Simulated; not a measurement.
# Cl4Cd2, a composed functional: a self-consistent calculation at fixed positions

Program: an electronic-structure code (development build), plane waves with its own PAW datasets. The cell is a known structure type with other elements put in, then strained and with its atoms displaced. It was generated, and needn't be a real material.

## Input

Lengths are in Å, energies in eV and positions fractional. Keys for the starting density, mixing and convergence are left out.

```yaml
crystal:
  lattice:
    - [-0.032611, 0.037599, 5.778153]
    - [5.854607, -0.063954, -0.032973]
    - [2.884272, 5.273883, -2.870291]
  atoms:
    - { symbol: Cl, position: [0.090114, 0.090204, 0.194161] }
    - { symbol: Cl, position: [0.874258, 0.917419, 0.789392] }
    - { symbol: Cl, position: [0.376682, 0.346632, 0.765741] }
    - { symbol: Cl, position: [0.615919, 0.696826, 0.207275] }
    - { symbol: Cd, position: [0.261179, 0.981933, 0.027321] }
    - { symbol: Cd, position: [0.73932, 0.992785, 0.98916] }
kpoints:
  mp_grid: { grid: [4, 4, 4], shift: [0.5, 0.0, 0.5] }
magnetization:
  spin_polarized: false
scf:
  occupations: { method: gaussian, width: 0.0456 }
  lower_state_search: "off"
hamiltonian:
  pseudopotentials: { kind: paw }
  xc: { exchange: r2scan, correlation: pbesol }
basis:
  ecutwfc: 500
```

## Result

- Free energy: -20901.0330 eV per cell, -3483.5055 eV per atom (its zero depends on the PAW datasets)
- Energy extrapolated to zero smearing: -20901.0330 eV per cell
- Valence electrons: 68
- k-points at the start of the run: 32
- Spin: not polarised

Electrons near each atom are the smooth valence density's integral over a sphere (radii in Å: Cl 1.28, Cd 1.40). The spheres may overlap, only waves up to 11 Å⁻¹ are summed, and the values aren't ionic charges.

| Atom | Electrons |
|---|---|
| Cl 1 | 6.76 |
| Cl 2 | 6.75 |
| Cl 3 | 6.34 |
| Cl 4 | 6.66 |
| Cd 5 | 19.56 |
| Cd 6 | 19.92 |

Long-wave Fourier components of the smooth valence density, as its integral over the cell times exp(-iG·r), in electrons:

| h k l | d, Å | Re | Im |
|---|---|---|---|
| 0 0 1 | 5.323 | 39.5 | -1.33 |
| 0 1 0 | 5.177 | 38.5 | 3.12 |
| 1 0 0 | 5.106 | -1.84 | 0.77 |
| 0 1 1 | 5.082 | 39.9 | 0.37 |
| 1 0 -1 | 5.051 | 1.99 | 1.22 |
| 1 -1 -1 | 4.135 | 3.07 | 0.19 |
| 1 1 0 | 4.089 | -0.45 | 0.55 |
| 1 -1 0 | 3.305 | 12.5 | 2.51 |
| 1 1 -1 | 3.253 | 17.2 | -0.77 |
| 1 1 1 | 3.233 | -18.3 | -0.76 |
| 1 -1 -2 | 3.227 | -9.74 | -0.03 |
| 0 1 -1 | 3.065 | 25.3 | 4.72 |
| 1 0 1 | 3.042 | -3.91 | 0.29 |
| 1 0 -2 | 3.007 | 5.58 | -0.01 |

This state isn't known to be the ground state.
